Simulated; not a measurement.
# IPSm2O4, PBE: a self-consistent calculation at fixed positions

Program: an electronic-structure code (development build), plane waves with its own PAW datasets. The cell is a known structure type with other elements put in, then strained and with its atoms displaced. It was generated, and needn't be a real material.

## Input

Lengths are in Å, energies in eV and positions fractional. Keys for the starting density, mixing and convergence are left out.

```yaml
crystal:
  lattice:
    - [3.865004, 0.059566, 0.036023]
    - [0.059566, 3.961074, 0.076]
    - [0.08876, 0.187264, 9.458419]
  atoms:
    - { symbol: I, position: [0.960596, 0.013677, 0.493728] }
    - { symbol: P, position: [0.043842, 0.97351, 0.017384] }
    - { symbol: Sm, position: [0.492385, 0.527152, 0.730212] }
    - { symbol: Sm, position: [0.500568, 0.502287, 0.260075] }
    - { symbol: O, position: [0.437373, 0.01398, 0.851653] }
    - { symbol: O, position: [0.96935, 0.55181, 0.860378] }
    - { symbol: O, position: [0.477956, 0.989818, 0.133688] }
    - { symbol: O, position: [0.996121, 0.539134, 0.140926] }
kpoints:
  mp_grid: { grid: [5, 5, 2], shift: [0.0, 0.5, 0.5] }
magnetization:
  spin_polarized: false
scf:
  occupations: { method: fermi_dirac }
  lower_state_search: "off"
hamiltonian:
  pseudopotentials: { kind: paw }
  xc: pbe
basis:
  ecutwfc: 420
```

## Result

- Free energy: -27023.0794 eV per cell, -3377.8849 eV per atom (its zero depends on the PAW datasets)
- Energy extrapolated to zero smearing: -27022.2975 eV per cell
- Valence electrons: 78
- k-points at the start of the run: 25
- Spin: not polarised

Electrons near each atom are the smooth valence density's integral over a sphere (radii in Å: I 1.40, P 1.39, Sm 1.40, O 0.95). The spheres may overlap, only waves up to 11 Å⁻¹ are summed, and the values aren't ionic charges.

| Atom | Electrons |
|---|---|
| I 1 | 15.16 |
| P 2 | 4.01 |
| Sm 3 | 13.78 |
| Sm 4 | 13.85 |
| O 5 | 5.56 |
| O 6 | 5.55 |
| O 7 | 5.62 |
| O 8 | 5.64 |

Long-wave Fourier components of the smooth valence density, as its integral over the cell times exp(-iG·r), in electrons:

| h k l | d, Å | Re | Im |
|---|---|---|---|
| 0 0 1 | 9.452 | 0.67 | -0.83 |
| 0 0 2 | 4.726 | -11.4 | -1.10 |
| 0 1 0 | 3.957 | -6.27 | 4.06 |
| 1 0 0 | 3.863 | -6.74 | 0.38 |
| 0 1 1 | 3.702 | -8.78 | 2.78 |
| 0 1 -1 | 3.601 | -6.13 | 2.83 |
| 1 0 1 | 3.599 | -6.12 | -4.89 |
| 1 0 -1 | 3.554 | -7.96 | -3.49 |
| 0 0 3 | 3.151 | -20.2 | -2.33 |
| 0 1 2 | 3.093 | 30.0 | -1.31 |
| 1 0 2 | 3.018 | 28.3 | 4.90 |
| 0 1 -2 | 2.978 | 27.3 | -4.08 |
| 1 0 -2 | 2.965 | 28.0 | 1.08 |
| 1 1 0 | 2.807 | 10.1 | -0.40 |

This state isn't known to be the ground state.
